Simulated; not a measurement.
# Si2PrRu2, PBE: a self-consistent calculation at fixed positions

Program: an electronic-structure code (development build), plane waves with its own PAW datasets. The cell is a known structure type with other elements put in, then strained and with its atoms displaced. It was generated, and needn't be a real material.

## Input

Lengths are in Å, energies in eV and positions fractional. Keys for the starting density, mixing and convergence are left out.

```yaml
crystal:
  lattice:
    - [-0.042022, 4.131515, 0.042665]
    - [4.092078, -0.042022, 0.009013]
    - [2.014639, 1.995569, -4.700968]
  atoms:
    - { symbol: Si, position: [0.379147, 0.375398, 0.260152] }
    - { symbol: Si, position: [0.618296, 0.650756, 0.725044] }
    - { symbol: Pr, position: [0.011066, 0.9696, 0.992418] }
    - { symbol: Ru, position: [0.765278, 0.250792, 0.460224] }
    - { symbol: Ru, position: [0.22712, 0.712491, 0.513755] }
kpoints:
  mp_grid: { grid: [5, 5, 4], shift: [0.5, 0.0, 0.0] }
magnetization:
  spin_polarized: false
scf:
  occupations: { method: fermi_dirac }
  lower_state_search: "off"
hamiltonian:
  pseudopotentials: { kind: paw }
  xc: pbe
basis:
  ecutwfc: 420
```

## Result

- Free energy: -19966.7636 eV per cell, -3993.3527 eV per atom (its zero depends on the PAW datasets)
- Energy extrapolated to zero smearing: -19966.5872 eV per cell
- Valence electrons: 53
- k-points at the start of the run: 51
- Spin: not polarised

Electrons near each atom are the smooth valence density's integral over a sphere (radii in Å: Si 1.40, Pr 1.40, Ru 1.40). The spheres may overlap, only waves up to 11 Å⁻¹ are summed, and the values aren't ionic charges.

| Atom | Electrons |
|---|---|
| Si 1 | 4.28 |
| Si 2 | 4.15 |
| Pr 3 | 10.51 |
| Ru 4 | 15.66 |
| Ru 5 | 15.65 |

Long-wave Fourier components of the smooth valence density, as its integral over the cell times exp(-iG·r), in electrons:

| h k l | d, Å | Re | Im |
|---|---|---|---|
| 0 0 1 | 4.726 | -17.1 | -1.69 |
| 1 0 0 | 3.814 | 7.55 | -0.48 |
| 0 1 0 | 3.761 | 2.12 | 1.30 |
| 1 0 1 | 3.756 | 6.36 | -0.16 |
| 0 1 1 | 3.748 | 3.57 | 1.64 |
| 1 -1 0 | 2.937 | -11.7 | 0.57 |
| 1 1 1 | 2.877 | -11.1 | -3.32 |
| 1 0 -1 | 2.530 | 0.50 | -0.26 |
| 1 -1 -1 | 2.507 | 19.4 | -3.97 |
| 0 1 -1 | 2.502 | 9.53 | 0.61 |
| 0 1 2 | 2.491 | 8.06 | 2.09 |
| 1 -1 1 | 2.482 | 19.2 | -1.05 |
| 1 0 2 | 2.480 | 1.62 | -0.44 |
| 1 1 0 | 2.477 | 19.0 | 2.63 |

This state isn't known to be the ground state.
